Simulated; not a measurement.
# Se8Nd4Cu4, PBE: a self-consistent calculation at fixed positions

Program: an electronic-structure code (development build), plane waves with its own PAW datasets. The cell is strained, with displaced atoms. It was generated, and needn't be a real material.

## Input

Lengths are in Å, energies in eV and positions fractional. Keys for the starting density, mixing and convergence are left out.

```yaml
crystal:
  lattice:
    - [6.69352, -0.11631, 0.04274]
    - [-0.128959, 7.257604, -0.0455]
    - [-0.858001, -0.027464, 6.530836]
  atoms:
    - { symbol: Se, position: [0.579222, 0.280054, 0.997436] }
    - { symbol: Se, position: [0.413681, 0.769275, 0.50546] }
    - { symbol: Se, position: [0.419915, 0.726907, 0.999021] }
    - { symbol: Se, position: [0.581011, 0.233082, 0.502549] }
    - { symbol: Se, position: [0.097967, 0.39395, 0.296026] }
    - { symbol: Se, position: [0.89699, 0.888255, 0.217973] }
    - { symbol: Se, position: [0.910868, 0.620139, 0.715613] }
    - { symbol: Se, position: [0.091624, 0.11423, 0.784207] }
    - { symbol: Nd, position: [0.303637, 0.047799, 0.193557] }
    - { symbol: Nd, position: [0.694218, 0.548405, 0.298138] }
    - { symbol: Nd, position: [0.696843, 0.957216, 0.802041] }
    - { symbol: Nd, position: [0.301857, 0.458074, 0.698654] }
    - { symbol: Cu, position: [0.072509, 0.661826, 0.046186] }
    - { symbol: Cu, position: [0.930358, 0.157591, 0.450676] }
    - { symbol: Cu, position: [0.925594, 0.348607, 0.940897] }
    - { symbol: Cu, position: [0.077362, 0.840446, 0.54312] }
kpoints:
  mp_grid: { grid: [3, 3, 3], shift: [0.0, 0.5, 0.0] }
magnetization:
  spin_polarized: false
scf:
  occupations: { method: fermi_dirac }
  lower_state_search: "off"
hamiltonian:
  pseudopotentials: { kind: paw }
  xc: pbe
basis:
  ecutwfc: 420
```

## Result

- Free energy: -99589.0417 eV per cell, -6224.3151 eV per atom (its zero depends on the PAW datasets)
- Energy extrapolated to zero smearing: -99587.8157 eV per cell
- Valence electrons: 260
- k-points at the start of the run: 14
- Spin: not polarised

Electrons near each atom are the smooth valence density's integral over a sphere (radii in Å: Se 1.40, Nd 1.40, Cu 1.40). The spheres may overlap, only waves up to 11 Å⁻¹ are summed, and the values aren't ionic charges.

| Atom | Electrons |
|---|---|
| Se 1 | 15.27 |
| Se 2 | 15.27 |
| Se 3 | 15.29 |
| Se 4 | 15.24 |
| Se 5 | 15.26 |
| Se 6 | 15.30 |
| Se 7 | 15.33 |
| Se 8 | 15.32 |
| Nd 9 | 11.59 |
| Nd 10 | 11.62 |
| Nd 11 | 11.61 |
| Nd 12 | 11.66 |
| Cu 13 | 18.80 |
| Cu 14 | 18.81 |
| Cu 15 | 18.74 |
| Cu 16 | 18.86 |

Long-wave Fourier components of the smooth valence density, as its integral over the cell times exp(-iG·r), in electrons:

| h k l | d, Å | Re | Im |
|---|---|---|---|
| 0 1 0 | 7.254 | -1.92 | 1.77 |
| 1 0 0 | 6.639 | 45.7 | -0.98 |
| 0 0 1 | 6.536 | -1.10 | 2.03 |
| 1 -1 0 | 4.989 | -20.4 | -0.42 |
| 1 0 -1 | 4.977 | -2.26 | 0.84 |
| 0 1 -1 | 4.886 | -22.2 | 1.69 |
| 0 1 1 | 4.826 | -20.0 | -0.03 |
| 1 1 0 | 4.811 | 22.0 | 1.70 |
| 1 0 1 | 4.393 | -1.54 | 2.71 |
| 1 -1 -1 | 4.138 | -14.2 | 0.79 |
| 1 1 -1 | 4.070 | -17.5 | -0.81 |
| 1 -1 1 | 3.813 | -23.5 | -4.39 |
| 1 1 1 | 3.704 | -22.7 | 0.27 |
| 0 2 0 | 3.627 | -37.3 | 0.64 |

This state isn't known to be the ground state.
